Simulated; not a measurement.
# O6ReMoBa2, PBE: a self-consistent calculation at fixed positions

Program: an electronic-structure code (development build), plane waves with its own PAW datasets. The cell is a known structure type with other elements put in, then strained and with its atoms displaced. It was generated, and needn't be a real material.

## Input

Lengths are in Å, energies in eV and positions fractional. Keys for the starting density, mixing and convergence are left out.

```yaml
crystal:
  lattice:
    - [0.000129, 4.097, 4.118057]
    - [4.107963, 0.006638, 4.111549]
    - [4.109997, 4.092525, 0.004605]
  atoms:
    - { symbol: O, position: [0.726082, 0.241236, 0.269582] }
    - { symbol: O, position: [0.243911, 0.722535, 0.284691] }
    - { symbol: O, position: [0.193817, 0.779443, 0.748139] }
    - { symbol: O, position: [0.730942, 0.226122, 0.783297] }
    - { symbol: O, position: [0.209671, 0.27057, 0.747338] }
    - { symbol: O, position: [0.771965, 0.739721, 0.259682] }
    - { symbol: Re, position: [0.952935, 0.024265, 0.039724], spin: 2.0 }
    - { symbol: Mo, position: [0.488702, 0.451828, 0.527995], spin: 2.0 }
    - { symbol: Ba, position: [0.263777, 0.219987, 0.272899] }
    - { symbol: Ba, position: [0.786856, 0.737902, 0.73253] }
kpoints:
  mp_grid: { grid: [4, 4, 4], shift: [0.0, 0.0, 0.0] }
magnetization:
  spin_polarized: true
scf:
  occupations: { method: tetrahedron }
hamiltonian:
  pseudopotentials: { kind: paw }
  xc: pbe
basis:
  ecutwfc: 420
```

## Result

- Free energy: -31133.2041 eV per cell, -3113.3204 eV per atom (its zero depends on the PAW datasets)
- Valence electrons: 85
- k-points at the start of the run: 36
- Spin: collinear
- Total spin moment of the cell: about 0.3 μB

Electrons near each atom are the smooth valence density's integral over a sphere (radii in Å: O 0.95, Re 1.40, Mo 1.40, Ba 1.40). The spheres may overlap, only waves up to 11 Å⁻¹ are summed, and the values aren't ionic charges. The spin moments are the program's own, from other spheres that don't overlap.

| Atom | Electrons | Spin moment, μB |
|---|---|---|
| O 1 | 5.85 | 0.02 |
| O 2 | 5.68 | 0.01 |
| O 3 | 5.63 | 0.00 |
| O 4 | 5.73 | 0.02 |
| O 5 | 5.75 | 0.00 |
| O 6 | 5.69 | 0.05 |
| Re 7 | 14.23 | 0.38 |
| Mo 8 | 13.10 | -0.34 |
| Ba 9 | 7.43 | 0.00 |
| Ba 10 | 7.47 | 0.00 |

Long-wave Fourier components of the smooth valence density, as its integral over the cell times exp(-iG·r), in electrons:

| h k l | d, Å | Re | Im |
|---|---|---|---|
| 1 1 1 | 4.744 | 1.47 | -3.25 |
| 1 0 0 | 4.743 | 3.91 | 2.67 |
| 0 0 1 | 4.737 | -2.21 | -0.79 |
| 0 1 0 | 4.733 | 1.93 | -4.63 |
| 1 1 0 | 4.112 | 18.7 | 9.54 |
| 0 1 1 | 4.109 | 19.0 | -3.97 |
| 1 0 1 | 4.091 | 19.3 | 5.12 |
| 1 0 -1 | 2.907 | 11.5 | 4.17 |
| 1 2 1 | 2.906 | 11.5 | 3.43 |
| 2 1 1 | 2.904 | 12.1 | 4.00 |
| 1 1 2 | 2.900 | 12.4 | -2.16 |
| 1 -1 0 | 2.898 | 11.8 | -1.35 |
| 0 1 -1 | 2.897 | 12.3 | 1.87 |
| 2 1 0 | 2.481 | -2.77 | 0.14 |

This state isn't known to be the ground state.
